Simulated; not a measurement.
# CrYSr2O6, PBE: a self-consistent calculation at fixed positions

Program: an electronic-structure code (development build), plane waves with its own PAW datasets. The cell is a known structure type with other elements put in, at an estimated volume. It was generated, and needn't be a real material.

## Input

Lengths are in Å, energies in eV and positions fractional. Keys for the starting density, mixing and convergence are left out.

```yaml
crystal:
  lattice:
    - [0.0, 4.09423236, 4.09423236]
    - [4.09423236, 0.0, 4.09423236]
    - [4.09423236, 4.09423236, 0.0]
  atoms:
    - { symbol: Cr, position: [0.0, 0.0, 0.0], spin: 1.0 }
    - { symbol: "Y", position: [0.5, 0.5, 0.5] }
    - { symbol: Sr, position: [0.25, 0.25, 0.25] }
    - { symbol: Sr, position: [0.75, 0.75, 0.75] }
    - { symbol: O, position: [0.772334323, 0.227665677, 0.227665677] }
    - { symbol: O, position: [0.227665677, 0.772334323, 0.772334323] }
    - { symbol: O, position: [0.227665677, 0.772334323, 0.227665677] }
    - { symbol: O, position: [0.772334323, 0.227665677, 0.772334323] }
    - { symbol: O, position: [0.227665677, 0.227665677, 0.772334323] }
    - { symbol: O, position: [0.772334323, 0.772334323, 0.227665677] }
kpoints:
  mp_grid: { grid: [4, 4, 4], shift: [0.0, 0.0, 0.0] }
magnetization:
  spin_polarized: true
scf:
  occupations: { method: fermi_dirac }
hamiltonian:
  pseudopotentials: { kind: paw }
  xc: pbe
basis:
  ecutwfc: 420
```

## Result

- Free energy: -17731.1828 eV per cell, -1773.1183 eV per atom (its zero depends on the PAW datasets)
- Energy extrapolated to zero smearing: -17731.1252 eV per cell
- Valence electrons: 81
- k-points at the start of the run: 8
- Spin: collinear
- Total spin moment of the cell: about 1.0 μB

Electrons near each atom are the smooth valence density's integral over a sphere (radii in Å: Cr 1.40, Y 1.40, Sr 1.40, O 0.95). The spheres may overlap, only waves up to 11 Å⁻¹ are summed, and the values aren't ionic charges. The spin moments are the program's own, from other spheres that don't overlap.

| Atom | Electrons | Spin moment, μB |
|---|---|---|
| Cr 1 | 15.16 | 0.88 |
| Y 2 | 9.21 | 0.01 |
| Sr 3 | 7.97 | 0.00 |
| Sr 4 | 7.97 | 0.00 |
| O 5 | 5.68 | -0.02 |
| O 6 | 5.68 | -0.02 |
| O 7 | 5.68 | -0.02 |
| O 8 | 5.68 | -0.02 |
| O 9 | 5.68 | -0.02 |
| O 10 | 5.68 | -0.02 |

Long-wave Fourier components of the smooth valence density, as its integral over the cell times exp(-iG·r), in electrons:

| h k l | d, Å | Re | Im |
|---|---|---|---|
| 0 0 1 | 4.728 | 8.22 | 0.00 |
| 0 1 0 | 4.728 | 8.22 | 0.00 |
| 1 0 0 | 4.728 | 8.22 | 0.00 |
| 1 1 1 | 4.728 | 8.22 | 0.00 |
| 0 1 1 | 4.094 | 16.3 | 0.00 |
| 1 0 1 | 4.094 | 16.3 | 0.00 |
| 1 1 0 | 4.094 | 16.3 | 0.00 |
| 0 1 -1 | 2.895 | 14.7 | 0.00 |
| 1 0 -1 | 2.895 | 14.7 | 0.00 |
| 1 1 2 | 2.895 | 14.7 | 0.00 |
| 1 2 1 | 2.895 | 14.7 | 0.00 |
| 1 -1 0 | 2.895 | 14.7 | 0.00 |
| 2 1 1 | 2.895 | 14.7 | 0.00 |
| 0 1 2 | 2.469 | 2.78 | 0.00 |

This state isn't known to be the ground state.
